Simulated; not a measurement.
# RuN, r2SCAN: a self-consistent calculation at fixed positions

Program: an electronic-structure code (development build), plane waves with its own PAW datasets. The cell is a known structure type with other elements put in, at an estimated volume. It was generated, and needn't be a real material.

## Input

Lengths are in Å, energies in eV and positions fractional. Keys for the starting density, mixing and convergence are left out.

```yaml
crystal:
  lattice:
    - [0.0, 2.29566259, 2.29566259]
    - [2.29566259, 0.0, 2.29566259]
    - [2.29566259, 2.29566259, 0.0]
  atoms:
    - { symbol: Ru, position: [0.0, 0.0, 0.0], spin: 5.0 }
    - { symbol: "N", position: [0.25, 0.25, 0.25] }
kpoints:
  mp_grid: { grid: [7, 7, 7], shift: [0.0, 0.0, 0.0] }
magnetization:
  spin_polarized: true
scf:
  occupations: { method: fermi_dirac, width: 0.0681 }
hamiltonian:
  pseudopotentials: { kind: paw }
  xc: r2scan
basis:
  ecutwfc: 500
```

## Result

- Free energy: -6275.1560 eV per cell, -3137.5780 eV per atom (its zero depends on the PAW datasets)
- Energy extrapolated to zero smearing: -6275.1497 eV per cell
- Valence electrons: 21
- k-points at the start of the run: 20
- Spin: collinear, with every site's spin moment under 0.01 μB

Electrons near each atom are the smooth valence density's integral over a sphere (radii in Å: Ru 1.40, N 1.02). The spheres may overlap, only waves up to 11 Å⁻¹ are summed, and the values aren't ionic charges.

| Atom | Electrons |
|---|---|
| Ru 1 | 15.61 |
| N 2 | 5.05 |

Long-wave Fourier components of the smooth valence density, as the integral over the cell of the density times exp(-iG·r), in electrons:

| h k l | d, Å | Re | Im |
|---|---|---|---|
| 0 0 1 | 2.651 | 8.49 | -3.02 |
| 0 1 0 | 2.651 | 8.49 | -3.02 |
| 1 0 0 | 2.651 | 8.49 | -3.02 |
| 1 1 1 | 2.651 | 8.49 | 3.02 |
| 0 1 1 | 2.296 | 4.67 | 0.00 |
| 1 0 1 | 2.296 | 4.67 | 0.00 |
| 1 1 0 | 2.296 | 4.67 | 0.00 |
| 0 1 -1 | 1.623 | 5.08 | 0.00 |
| 1 0 -1 | 1.623 | 5.08 | 0.00 |
| 1 1 2 | 1.623 | 5.08 | 0.00 |
| 1 2 1 | 1.623 | 5.08 | 0.00 |
| 1 -1 0 | 1.623 | 5.08 | 0.00 |
| 2 1 1 | 1.623 | 5.08 | 0.00 |
| 0 1 2 | 1.384 | 2.45 | 0.74 |

This state isn't known to be the ground state.
